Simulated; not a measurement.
# Cd3Hg3, a composed functional: a self-consistent calculation at fixed positions

Program: an electronic-structure code (development build), plane waves with its own PAW datasets. The cell is a crystal's, with a point defect. It was generated, and needn't be a real material.

## Input

Lengths are in Å, energies in eV and positions fractional. Keys for the starting density, mixing and convergence are left out.

```yaml
crystal:
  lattice:
    - [3.755647, 0.002291, -0.005398]
    - [0.002291, 3.749546, -0.002982]
    - [-0.015411, -0.008514, 10.711182]
  atoms:
    - { symbol: Cd, position: [0.001109, 0.529413, 0.150885] }
    - { symbol: Hg, position: [0.016056, 0.512057, 0.598355] }
    - { symbol: Cd, position: [0.542317, 0.979739, 0.345694] }
    - { symbol: Cd, position: [0.543593, 0.012337, 0.862256] }
    - { symbol: Hg, position: [0.041292, 0.043882, 0.992029] }
    - { symbol: Hg, position: [0.45029, 0.496404, 0.473726] }
kpoints:
  mp_grid: { grid: [5, 5, 2], shift: [0.0, 0.5, 0.5] }
magnetization:
  spin_polarized: false
scf:
  occupations: { method: fermi_dirac }
  lower_state_search: "off"
hamiltonian:
  pseudopotentials: { kind: paw }
  xc: { exchange: { slater: 0.85, pbe: 0.15 }, correlation: pbe }
basis:
  ecutwfc: 420
```

## Result

- Free energy: -64725.7444 eV per cell, -10787.6241 eV per atom (its zero depends on the PAW datasets)
- Energy extrapolated to zero smearing: -64725.7098 eV per cell
- Valence electrons: 120
- k-points at the start of the run: 25
- Spin: not polarised

Electrons near each atom are the smooth valence density's integral over a sphere (radii in Å: Cd 1.40, Hg 1.40). The spheres may overlap, only waves up to 11 Å⁻¹ are summed, and the values aren't ionic charges.

| Atom | Electrons |
|---|---|
| Cd 1 | 18.82 |
| Hg 2 | 19.16 |
| Cd 3 | 19.10 |
| Cd 4 | 19.05 |
| Hg 5 | 19.05 |
| Hg 6 | 19.60 |

Long-wave Fourier components of the smooth valence density, as its integral over the cell times exp(-iG·r), in electrons:

| h k l | d, Å | Re | Im |
|---|---|---|---|
| 0 0 1 | 10.711 | -2.54 | -7.94 |
| 0 0 2 | 5.356 | 24.1 | 8.04 |
| 1 0 0 | 3.756 | 0.60 | -1.69 |
| 0 1 0 | 3.749 | 0.27 | 0.36 |
| 0 0 3 | 3.570 | -6.96 | 8.88 |
| 1 0 -1 | 3.547 | 22.5 | 2.24 |
| 1 0 1 | 3.541 | 23.3 | 2.07 |
| 0 1 -1 | 3.541 | 27.4 | -10.4 |
| 0 1 1 | 3.537 | 35.7 | 1.21 |
| 1 0 -2 | 3.079 | 14.1 | 43.6 |
| 0 1 -2 | 3.074 | -9.88 | -52.4 |
| 1 0 2 | 3.071 | 0.67 | -61.8 |
| 0 1 2 | 3.069 | -3.60 | 43.1 |
| 0 0 4 | 2.678 | -19.8 | -2.54 |

This state isn't known to be the ground state.
